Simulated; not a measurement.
# GdCl, r2SCAN: a self-consistent calculation at fixed positions

Program: an electronic-structure code (development build), plane waves with its own PAW datasets. The cell is a known structure type with other elements put in, at an estimated volume. It was generated, and needn't be a real material.

## Input

Lengths are in Å, energies in eV and positions fractional. Keys for the starting density, mixing and convergence are left out.

```yaml
crystal:
  lattice:
    - [0.0, 3.02931533, 3.02931533]
    - [3.02931533, 0.0, 3.02931533]
    - [3.02931533, 3.02931533, 0.0]
  atoms:
    - { symbol: Gd, position: [0.0, 0.0, 0.0] }
    - { symbol: Cl, position: [0.5, 0.5, 0.5] }
kpoints:
  mp_grid: { grid: [5, 5, 5], shift: [0.0, 0.0, 0.0] }
magnetization:
  spin_polarized: false
scf:
  occupations: { method: fermi_dirac }
hamiltonian:
  pseudopotentials: { kind: paw }
  xc: r2scan
basis:
  ecutwfc: 500
```

## Result

- Free energy: -10425.1806 eV per cell, -5212.5903 eV per atom (its zero depends on the PAW datasets)
- Energy extrapolated to zero smearing: -10425.1511 eV per cell
- Valence electrons: 25
- k-points at the start of the run: 63 (the crystal's symmetry wasn't imposed)
- Spin: not polarised

Electrons near each atom are the smooth valence density's integral over a sphere (radii in Å: Gd 1.40, Cl 1.28). The spheres may overlap, only waves up to 11 Å⁻¹ are summed, and the values aren't ionic charges.

| Atom | Electrons |
|---|---|
| Gd 1 | 15.86 |
| Cl 2 | 6.25 |

Long-wave Fourier components of the smooth valence density, as its integral over the cell times exp(-iG·r), in electrons:

| h k l | d, Å | Re | Im |
|---|---|---|---|
| 0 0 1 | 3.498 | 7.69 | 0.00 |
| 0 1 0 | 3.498 | 7.69 | 0.00 |
| 1 0 0 | 3.498 | 7.70 | 0.00 |
| 1 1 1 | 3.498 | 7.69 | 0.00 |
| 0 1 1 | 3.029 | 14.2 | 0.00 |
| 1 0 1 | 3.029 | 14.2 | 0.00 |
| 1 1 0 | 3.029 | 14.2 | 0.00 |
| 0 1 -1 | 2.142 | 9.18 | 0.00 |
| 1 0 -1 | 2.142 | 9.18 | 0.00 |
| 1 1 2 | 2.142 | 9.20 | 0.00 |
| 1 2 1 | 2.142 | 9.20 | 0.00 |
| 1 -1 0 | 2.142 | 9.18 | 0.00 |
| 2 1 1 | 2.142 | 9.19 | 0.00 |
| 1 1 -1 | 1.827 | 4.87 | 0.00 |

This state isn't known to be the ground state.
